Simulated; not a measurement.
# CdLi, r2SCAN0: a self-consistent calculation at fixed positions

Program: an electronic-structure code (development build), plane waves with its own PAW datasets. The cell is a known structure type with other elements put in, at an estimated volume. It was generated, and needn't be a real material.

## Input

Lengths are in Å, energies in eV and positions fractional. Keys for the starting density, mixing and convergence are left out.

```yaml
crystal:
  lattice:
    - [3.273539, 0.0, 0.0]
    - [0.0, 3.273539, 0.0]
    - [0.0, 0.0, 3.273539]
  atoms:
    - { symbol: Cd, position: [0.5, 0.5, 0.5] }
    - { symbol: Li, position: [0.0, 0.0, 0.0] }
kpoints:
  mp_grid: { grid: [4, 4, 4], shift: [0, 0, 0] }
magnetization:
  spin_polarized: false
scf:
  occupations: { method: fermi_dirac }
hamiltonian:
  pseudopotentials: { kind: paw }
  xc: r2scan0
basis:
  ecutwfc: 500
```

## Result

The hybrid ran on the mesh above. Its free energy and density were then corrected to a 6×6×6 mesh, by adding the change that an r2SCAN run showed between the two meshes.

- Free energy: -8473.5016 eV per cell, -4236.7508 eV per atom (its zero depends on the PAW datasets)
- Valence electrons: 23
- k-points at the start of the run: 10
- Spin: not polarised

Electrons near each atom are the smooth valence density's integral over a sphere (radii in Å: Cd 1.40, Li 1.40). The spheres may overlap, only waves up to 11 Å⁻¹ are summed, and the values aren't ionic charges.

| Atom | Electrons |
|---|---|
| Cd 1 | 18.74 |
| Li 2 | 2.79 |

Long-wave Fourier components of the smooth valence density, as the integral over the cell of the density times exp(-iG·r), in electrons:

| h k l | d, Å | Re | Im |
|---|---|---|---|
| 0 0 1 | 3.273 | -12.3 | 0.00 |
| 0 1 0 | 3.273 | -12.3 | 0.00 |
| 1 0 0 | 3.273 | -12.3 | 0.00 |
| 0 1 1 | 2.315 | 12.4 | 0.00 |
| 0 1 -1 | 2.315 | 12.4 | 0.00 |
| 1 0 1 | 2.315 | 12.4 | 0.00 |
| 1 0 -1 | 2.315 | 12.4 | 0.00 |
| 1 1 0 | 2.315 | 12.4 | 0.00 |
| 1 -1 0 | 2.315 | 12.4 | 0.00 |
| 1 1 1 | 1.890 | -7.15 | 0.00 |
| 1 1 -1 | 1.890 | -7.15 | 0.00 |
| 1 -1 1 | 1.890 | -7.15 | 0.00 |
| 1 -1 -1 | 1.890 | -7.15 | 0.00 |
| 0 0 2 | 1.637 | 8.25 | 0.00 |

This state isn't known to be the ground state.
